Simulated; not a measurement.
# Er3In3Rh3, r2SCAN: a self-consistent calculation at fixed positions

Program: an electronic-structure code (development build), plane waves with its own PAW datasets. The cell is disordered. It was generated, and needn't be a real material.

## Input

Lengths are in Å, energies in eV and positions fractional. Keys for the starting density, mixing and convergence are left out.

```yaml
crystal:
  lattice:
    - [5.599371, -0.837283, 0.334094]
    - [0.822679, 6.795142, 0.223341]
    - [-1.386074, 0.039953, 5.113882]
  atoms:
    - { symbol: Er, position: [0.811142, 0.601096, 0.661215] }
    - { symbol: Er, position: [0.262501, 0.307038, 0.271196] }
    - { symbol: Er, position: [0.853125, 0.019543, 0.971421] }
    - { symbol: In, position: [0.173575, 0.981627, 0.607021] }
    - { symbol: In, position: [0.343731, 0.587422, 0.822726] }
    - { symbol: In, position: [0.386498, 0.927234, 0.095371] }
    - { symbol: Rh, position: [0.727527, 0.135203, 0.447123] }
    - { symbol: Rh, position: [0.71817, 0.434844, 0.13654] }
    - { symbol: Rh, position: [0.076761, 0.694283, 0.262559] }
kpoints:
  mp_grid: { grid: [3, 3, 4], shift: [0.0, 0.5, 0.5] }
magnetization:
  spin_polarized: false
scf:
  occupations: { method: fermi_dirac }
  lower_state_search: standard
hamiltonian:
  pseudopotentials: { kind: paw }
  xc: r2scan
basis:
  ecutwfc: 500
```

## Result

- Free energy: -72372.9329 eV per cell, -8041.4370 eV per atom (its zero depends on the PAW datasets)
- Energy extrapolated to zero smearing: -72372.3309 eV per cell
- Valence electrons: 156
- k-points at the start of the run: 18
- Spin: not polarised

Electrons near each atom are the smooth valence density's integral over a sphere (radii in Å: Er 1.40, In 1.40, Rh 1.40). The spheres may overlap, only waves up to 11 Å⁻¹ are summed, and the values aren't ionic charges.

| Atom | Electrons |
|---|---|
| Er 1 | 20.01 |
| Er 2 | 20.06 |
| Er 3 | 20.13 |
| In 4 | 11.69 |
| In 5 | 11.66 |
| In 6 | 11.78 |
| Rh 7 | 16.26 |
| Rh 8 | 16.29 |
| Rh 9 | 16.33 |

Long-wave Fourier components of the smooth valence density, as its integral over the cell times exp(-iG·r), in electrons:

| h k l | d, Å | Re | Im |
|---|---|---|---|
| 0 1 0 | 6.846 | -0.61 | -0.12 |
| 1 0 0 | 5.552 | 16.0 | 10.4 |
| 0 0 1 | 5.189 | 5.79 | -19.4 |
| 1 -1 0 | 4.366 | 0.17 | -13.8 |
| 1 1 0 | 4.261 | 10.2 | 10.5 |
| 1 0 -1 | 4.244 | 10.4 | 0.29 |
| 0 1 1 | 4.140 | -16.7 | 6.40 |
| 0 1 -1 | 4.131 | 26.8 | 2.57 |
| 1 -1 -1 | 3.641 | 7.33 | 5.29 |
| 1 1 -1 | 3.574 | -2.09 | -8.15 |
| 1 0 1 | 3.458 | -20.0 | 3.41 |
| 0 2 0 | 3.423 | 22.8 | -18.3 |
| 1 -1 1 | 3.104 | -0.04 | 24.4 |
| 1 1 1 | 3.069 | 27.7 | 6.23 |

This state isn't known to be the ground state.
